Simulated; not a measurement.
# In8Ni2La2, PBE: a self-consistent calculation at fixed positions

Program: an electronic-structure code (development build), plane waves with its own PAW datasets. The cell matches entry 1536387 of the Crystallography Open Database, at 0.983 times its volume per atom.

## Input

Lengths are in Å, energies in eV and positions fractional. Keys for the starting density, mixing and convergence are left out.

```yaml
crystal:
  lattice:
    - [4.455647, 0.0, 0.0]
    - [2.227824, -8.397831, 0.0]
    - [0.0, 0.0, -7.178542]
  atoms:
    - { symbol: In, position: [0.5, 0.0, 0.0] }
    - { symbol: In, position: [0.5, 0.0, 0.5] }
    - { symbol: Ni, position: [0.77329, 0.45342, 0.75] }
    - { symbol: Ni, position: [0.22671, 0.54658, 0.25] }
    - { symbol: In, position: [0.31135, 0.3773, 0.9506] }
    - { symbol: In, position: [0.68865, 0.6227, 0.4506] }
    - { symbol: In, position: [0.68865, 0.6227, 0.0494] }
    - { symbol: In, position: [0.31135, 0.3773, 0.5494] }
    - { symbol: La, position: [0.11786, 0.76428, 0.75] }
    - { symbol: La, position: [0.88214, 0.23572, 0.25] }
    - { symbol: In, position: [0.92409, 0.15182, 0.75] }
    - { symbol: In, position: [0.07591, 0.84818, 0.25] }
kpoints:
  mp_grid: { grid: [4, 2, 3], shift: [0.5, 0.5, 0.0] }
magnetization:
  spin_polarized: false
scf:
  occupations: { method: fermi_dirac }
  lower_state_search: "off"
hamiltonian:
  pseudopotentials: { kind: paw }
  xc: pbe
basis:
  ecutwfc: 420
```

## Result

- Free energy: -68967.1080 eV per cell, -5747.2590 eV per atom (its zero depends on the PAW datasets)
- Energy extrapolated to zero smearing: -68967.0331 eV per cell
- Valence electrons: 162
- k-points at the start of the run: 8
- Spin: not polarised

Electrons near each atom are the smooth valence density's integral over a sphere (radii in Å: In 1.40, Ni 1.38, La 1.40). The spheres may overlap, only waves up to 11 Å⁻¹ are summed, and the values aren't ionic charges.

| Atom | Electrons |
|---|---|
| In 1 | 11.49 |
| In 2 | 11.49 |
| Ni 3 | 17.73 |
| Ni 4 | 17.73 |
| In 5 | 11.61 |
| In 6 | 11.61 |
| In 7 | 11.61 |
| In 8 | 11.61 |
| La 9 | 8.22 |
| La 10 | 8.22 |
| In 11 | 11.55 |
| In 12 | 11.55 |

Long-wave Fourier components of the smooth valence density, as its integral over the cell times exp(-iG·r), in electrons:

| h k l | d, Å | Re | Im |
|---|---|---|---|
| 0 1 0 | 8.398 | -28.0 | 0.00 |
| 0 1 1 | 5.457 | 20.6 | 0.00 |
| 0 1 -1 | 5.457 | -20.6 | 0.00 |
| 1 0 0 | 4.307 | -2.79 | 0.00 |
| 1 1 0 | 4.307 | -2.78 | 0.00 |
| 0 2 0 | 4.199 | 27.6 | 0.00 |
| 1 0 1 | 3.693 | -20.4 | 0.00 |
| 1 0 -1 | 3.693 | 20.4 | 0.00 |
| 1 1 1 | 3.693 | 20.4 | 0.00 |
| 1 1 -1 | 3.693 | -20.4 | 0.00 |
| 0 2 1 | 3.624 | -12.4 | 0.00 |
| 0 2 -1 | 3.624 | 12.4 | 0.00 |
| 0 0 2 | 3.589 | -11.6 | 0.00 |
| 1 2 0 | 3.486 | -1.77 | 0.00 |

This state isn't known to be the ground state.
